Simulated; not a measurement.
# TaAs2O6, r2SCAN: a self-consistent calculation at fixed positions

Program: an electronic-structure code (development build), plane waves with its own PAW datasets. The cell is a known structure type with other elements put in, then strained and with its atoms displaced. It was generated, and needn't be a real material.

## Input

Lengths are in Å, energies in eV and positions fractional. Keys for the starting density, mixing and convergence are left out.

```yaml
crystal:
  lattice:
    - [4.686055, 0.003749, -0.000416]
    - [-2.339781, 4.050394, -0.001989]
    - [-0.000428, -0.002607, 4.793321]
  atoms:
    - { symbol: Ta, position: [0.976377, 0.974207, 0.000248] }
    - { symbol: As, position: [0.336783, 0.674216, 0.499051] }
    - { symbol: As, position: [0.693136, 0.359179, 0.503977] }
    - { symbol: O, position: [0.348957, 0.992127, 0.353782] }
    - { symbol: O, position: [0.049818, 0.367544, 0.320734] }
    - { symbol: O, position: [0.617586, 0.626935, 0.306981] }
    - { symbol: O, position: [0.005353, 0.589576, 0.727266] }
    - { symbol: O, position: [0.66899, 0.034192, 0.727607] }
    - { symbol: O, position: [0.381508, 0.404181, 0.703475] }
kpoints:
  mp_grid: { grid: [5, 5, 4], shift: [0.5, 0.5, 0.0] }
magnetization:
  spin_polarized: false
scf:
  occupations: { method: fermi_dirac }
  lower_state_search: "off"
hamiltonian:
  pseudopotentials: { kind: paw }
  xc: r2scan
basis:
  ecutwfc: 500
```

## Result

- Free energy: -23075.7926 eV per cell, -2563.9770 eV per atom (its zero depends on the PAW datasets)
- Energy extrapolated to zero smearing: -23075.7075 eV per cell
- Valence electrons: 79
- k-points at the start of the run: 51
- Spin: not polarised

Electrons near each atom are the smooth valence density's integral over a sphere (radii in Å: Ta 1.40, As 1.40, O 0.95). The spheres may overlap, only waves up to 11 Å⁻¹ are summed, and the values aren't ionic charges.

| Atom | Electrons |
|---|---|
| Ta 1 | 11.07 |
| As 2 | 18.38 |
| As 3 | 16.99 |
| O 4 | 6.05 |
| O 5 | 6.03 |
| O 6 | 6.03 |
| O 7 | 6.02 |
| O 8 | 5.89 |
| O 9 | 5.98 |

Long-wave Fourier components of the smooth valence density, as its integral over the cell times exp(-iG·r), in electrons:

| h k l | d, Å | Re | Im |
|---|---|---|---|
| 0 0 1 | 4.793 | -25.4 | 1.94 |
| 1 0 0 | 4.060 | -4.55 | 0.75 |
| 1 -1 0 | 4.054 | -6.13 | 2.74 |
| 0 1 0 | 4.052 | -9.54 | 1.52 |
| 1 0 -1 | 3.099 | 19.4 | 1.99 |
| 1 0 1 | 3.097 | 14.5 | 2.68 |
| 0 1 -1 | 3.096 | 16.8 | 1.72 |
| 1 -1 1 | 3.096 | 17.4 | -2.96 |
| 1 -1 -1 | 3.095 | 17.9 | 2.95 |
| 0 1 1 | 3.093 | 19.8 | -0.30 |
| 0 0 2 | 2.397 | 5.34 | 4.50 |
| 2 -1 0 | 2.343 | 9.82 | 0.71 |
| 1 1 0 | 2.342 | 12.0 | -1.26 |
| 1 -2 0 | 2.339 | 9.97 | -0.79 |

This state isn't known to be the ground state.
